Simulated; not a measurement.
# S4SnZnCu2, r2SCAN: a self-consistent calculation at fixed positions

Program: an electronic-structure code (development build), plane waves with its own PAW datasets. The cell is a known structure type with other elements put in, then strained and with its atoms displaced. It was generated, and needn't be a real material.

## Input

Lengths are in Å, energies in eV and positions fractional. Keys for the starting density, mixing and convergence are left out.

```yaml
crystal:
  lattice:
    - [-0.04249, 5.560188, 0.116884]
    - [5.472883, -0.04249, 0.155743]
    - [2.562971, 2.644605, -5.245518]
  atoms:
    - { symbol: S, position: [0.401368, 0.390058, 0.723126] }
    - { symbol: S, position: [0.623452, 0.153206, 0.267537] }
    - { symbol: S, position: [0.864875, 0.862747, 0.721027] }
    - { symbol: S, position: [0.122439, 0.620791, 0.282693] }
    - { symbol: Sn, position: [0.5009, 0.525131, 0.971509] }
    - { symbol: Zn, position: [0.998717, 0.003138, 0.006227] }
    - { symbol: Cu, position: [0.718261, 0.25392, 0.508139] }
    - { symbol: Cu, position: [0.242387, 0.710713, 0.54171] }
kpoints:
  mp_grid: { grid: [4, 4, 4], shift: [0.5, 0.5, 0.0] }
magnetization:
  spin_polarized: false
scf:
  occupations: { method: fermi_dirac, width: 0.0115 }
  lower_state_search: "off"
hamiltonian:
  pseudopotentials: { kind: paw }
  xc: r2scan
basis:
  ecutwfc: 500
```

## Result

- Free energy: -26253.1008 eV per cell, -3281.6376 eV per atom (its zero depends on the PAW datasets)
- Energy extrapolated to zero smearing: -26253.1008 eV per cell
- Valence electrons: 88
- k-points at the start of the run: 32
- Spin: not polarised

Electrons near each atom are the smooth valence density's integral over a sphere (radii in Å: S 1.32, Sn 1.40, Zn 1.40, Cu 1.40). The spheres may overlap, only waves up to 11 Å⁻¹ are summed, and the values aren't ionic charges.

| Atom | Electrons |
|---|---|
| S 1 | 5.77 |
| S 2 | 5.51 |
| S 3 | 5.50 |
| S 4 | 5.41 |
| Sn 5 | 12.50 |
| Zn 6 | 11.01 |
| Cu 7 | 19.03 |
| Cu 8 | 18.84 |

Long-wave Fourier components of the smooth valence density, as its integral over the cell times exp(-iG·r), in electrons:

| h k l | d, Å | Re | Im |
|---|---|---|---|
| 0 0 1 | 5.372 | -15.5 | 6.86 |
| 1 0 0 | 5.024 | -4.01 | 0.64 |
| 0 1 0 | 4.988 | -6.44 | 0.97 |
| 1 0 1 | 4.851 | 4.69 | -2.89 |
| 0 1 1 | 4.763 | -0.39 | -1.14 |
| 1 -1 0 | 3.930 | -12.4 | 0.38 |
| 1 1 1 | 3.863 | -12.9 | -5.27 |
| 1 1 0 | 3.246 | 47.2 | 17.3 |
| 1 -1 1 | 3.188 | 44.4 | 10.1 |
| 1 -1 -1 | 3.156 | 46.4 | -5.85 |
| 0 1 -1 | 3.077 | 8.55 | 4.52 |
| 1 0 -1 | 3.071 | -0.08 | 2.17 |
| 1 1 2 | 3.037 | 44.8 | -11.5 |
| 1 0 2 | 2.953 | -6.23 | -1.90 |

This state isn't known to be the ground state.
